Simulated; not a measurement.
# Pt12Y4, r2SCAN: a self-consistent calculation at fixed positions

Program: an electronic-structure code (development build), plane waves with its own PAW datasets. The cell is a slab in vacuum. It was generated, and needn't be a real material.

## Input

Lengths are in Å, energies in eV and positions fractional. Keys for the starting density, mixing and convergence are left out.

```yaml
crystal:
  lattice:
    - [4.119021, 0.0, 0.0]
    - [-0.021779, 5.986982, 0.0]
    - [0.0, 0.0, 27.36007065]
  atoms:
    - { symbol: Pt, position: [0.966061, 0.109092, 0.3704119] }
    - { symbol: Pt, position: [0.005351, 0.643228, 0.46520901] }
    - { symbol: Pt, position: [0.975916, 0.12273, 0.57607195] }
    - { symbol: Pt, position: [0.920127, 0.631015, 0.68832912] }
    - { symbol: Pt, position: [0.458047, 0.839857, 0.31067171] }
    - { symbol: Pt, position: [0.497232, 0.341392, 0.42017425] }
    - { symbol: Pt, position: [0.481265, 0.876484, 0.52987355] }
    - { symbol: Pt, position: [0.42137, 0.354009, 0.63877967] }
    - { symbol: Pt, position: [0.518661, 0.418495, 0.31346246] }
    - { symbol: Pt, position: [0.436278, 0.880245, 0.41703456] }
    - { symbol: Pt, position: [0.446955, 0.421487, 0.52193018] }
    - { symbol: Pt, position: [0.475433, 0.856446, 0.62848594] }
    - { symbol: "Y", position: [0.966573, 0.600504, 0.36903536] }
    - { symbol: "Y", position: [0.006346, 0.11714, 0.47229618] }
    - { symbol: "Y", position: [0.936075, 0.598599, 0.57690818] }
    - { symbol: "Y", position: [0.936106, 0.100333, 0.68932829] }
kpoints:
  mp_grid: { grid: [5, 3, 1], shift: [0.5, 0.0, 0.0] }
magnetization:
  spin_polarized: false
scf:
  occupations: { method: fermi_dirac }
  lower_state_search: "off"
hamiltonian:
  pseudopotentials: { kind: paw }
  xc: r2scan
efield:
  axis: 3
  dipole_correction: true
basis:
  ecutwfc: 500
```

## Result

- Free energy: -165888.2931 eV per cell, -10368.0183 eV per atom (its zero depends on the PAW datasets)
- Energy extrapolated to zero smearing: -165888.1063 eV per cell
- Valence electrons: 260
- k-points at the start of the run: 8
- Spin: not polarised

Electrons near each atom are the smooth valence density's integral over a sphere (radii in Å: Pt 1.40, Y 1.40). The spheres may overlap, only waves up to 11 Å⁻¹ are summed, and the values aren't ionic charges.

| Atom | Electrons |
|---|---|
| Pt 1 | 16.95 |
| Pt 2 | 17.07 |
| Pt 3 | 16.95 |
| Pt 4 | 16.84 |
| Pt 5 | 16.83 |
| Pt 6 | 17.05 |
| Pt 7 | 17.03 |
| Pt 8 | 16.90 |
| Pt 9 | 16.93 |
| Pt 10 | 17.07 |
| Pt 11 | 17.04 |
| Pt 12 | 16.96 |
| Y 13 | 9.12 |
| Y 14 | 9.09 |
| Y 15 | 9.03 |
| Y 16 | 8.80 |

Long-wave Fourier components of the smooth valence density, as its integral over the cell times exp(-iG·r), in electrons:

| h k l | d, Å | Re | Im |
|---|---|---|---|
| 0 0 1 | 27.360 | -188 | -5.01 |
| 0 0 2 | 13.680 | 42.7 | 5.01 |
| 0 0 3 | 9.120 | 47.4 | -1.58 |
| 0 0 4 | 6.840 | -36.1 | 0.48 |
| 0 1 0 | 5.987 | -2.75 | 8.93 |
| 0 1 1 | 5.849 | -2.20 | -4.98 |
| 0 1 -1 | 5.849 | 0.53 | -2.52 |
| 0 1 2 | 5.485 | 6.79 | -3.02 |
| 0 1 -2 | 5.485 | 3.76 | -4.03 |
| 0 0 5 | 5.472 | -12.3 | -2.95 |
| 0 1 3 | 5.005 | -0.25 | 2.85 |
| 0 1 -3 | 5.005 | -0.71 | -2.43 |
| 0 0 6 | 4.560 | 21.8 | 2.77 |
| 0 1 4 | 4.505 | -16.3 | 5.07 |

This state isn't known to be the ground state.
